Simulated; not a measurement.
# Bi2Fe2O6, a composed functional: a self-consistent calculation at fixed positions

Program: an electronic-structure code (development build), plane waves with its own PAW datasets. The cell matches entry 2102909 of the Crystallography Open Database, at 1.046 times its volume per atom.

## Input

Lengths are in Å, energies in eV and positions fractional. Keys for the starting density, mixing and convergence are left out.

```yaml
crystal:
  lattice:
    - [2.83189699, 1.63499993, 4.69352705]
    - [-2.83189699, 1.63499993, 4.69352705]
    - [0.0, -3.2699897, 4.69352705]
  atoms:
    - { symbol: Bi, position: [0.0, 0.0, 0.0] }
    - { symbol: Bi, position: [0.5, 0.5, 0.5] }
    - { symbol: Fe, position: [0.22021, 0.22021, 0.22021] }
    - { symbol: Fe, position: [0.72021, 0.72021, 0.72021] }
    - { symbol: O, position: [0.39873, 0.52303, 0.93373] }
    - { symbol: O, position: [0.93373, 0.39873, 0.52303] }
    - { symbol: O, position: [0.52303, 0.93373, 0.39873] }
    - { symbol: O, position: [0.43373, 0.02303, 0.89873] }
    - { symbol: O, position: [0.02303, 0.89873, 0.43373] }
    - { symbol: O, position: [0.89873, 0.43373, 0.02303] }
kpoints:
  mp_grid: { grid: [4, 4, 4], shift: [0.0, 0.0, 0.0] }
magnetization:
  spin_polarized: false
scf:
  occupations: { method: fermi_dirac, width: 0.0125 }
  lower_state_search: "off"
hamiltonian:
  pseudopotentials: { kind: paw }
  xc: { exchange: r2scan, correlation: pbesol }
basis:
  ecutwfc: 500
```

## Result

- Free energy: -37246.5541 eV per cell, -3724.6554 eV per atom (its zero depends on the PAW datasets)
- Energy extrapolated to zero smearing: -37246.5512 eV per cell
- Valence electrons: 98
- k-points at the start of the run: 13
- Spin: not polarised

Electrons near each atom are the smooth valence density's integral over a sphere (radii in Å: Bi 1.40, Fe 1.40, O 0.95). The spheres may overlap, only waves up to 11 Å⁻¹ are summed, and the values aren't ionic charges.

| Atom | Electrons |
|---|---|
| Bi 1 | 12.53 |
| Bi 2 | 12.53 |
| Fe 3 | 15.85 |
| Fe 4 | 15.85 |
| O 5 | 5.66 |
| O 6 | 5.66 |
| O 7 | 5.66 |
| O 8 | 5.66 |
| O 9 | 5.66 |
| O 10 | 5.66 |

Long-wave Fourier components of the smooth valence density, as its integral over the cell times exp(-iG·r), in electrons:

| h k l | d, Å | Re | Im |
|---|---|---|---|
| 1 1 0 | 4.024 | -10.0 | -16.2 |
| 0 1 1 | 4.024 | -10.0 | -16.2 |
| 1 0 1 | 4.024 | -10.0 | -16.2 |
| 1 2 1 | 2.860 | 26.6 | 8.77 |
| 2 1 1 | 2.860 | 26.6 | 8.77 |
| 1 1 2 | 2.860 | 26.6 | 8.77 |
| 0 1 -1 | 2.832 | 27.0 | 0.00 |
| 1 0 -1 | 2.832 | 27.0 | 0.00 |
| 1 -1 0 | 2.832 | 27.0 | 0.00 |
| 1 2 0 | 2.425 | -8.77 | 6.76 |
| 2 1 0 | 2.425 | 8.77 | -6.76 |
| 0 2 1 | 2.425 | 8.77 | -6.76 |
| 2 0 1 | 2.425 | -8.77 | 6.76 |
| 0 1 2 | 2.425 | -8.77 | 6.76 |

This state isn't known to be the ground state.
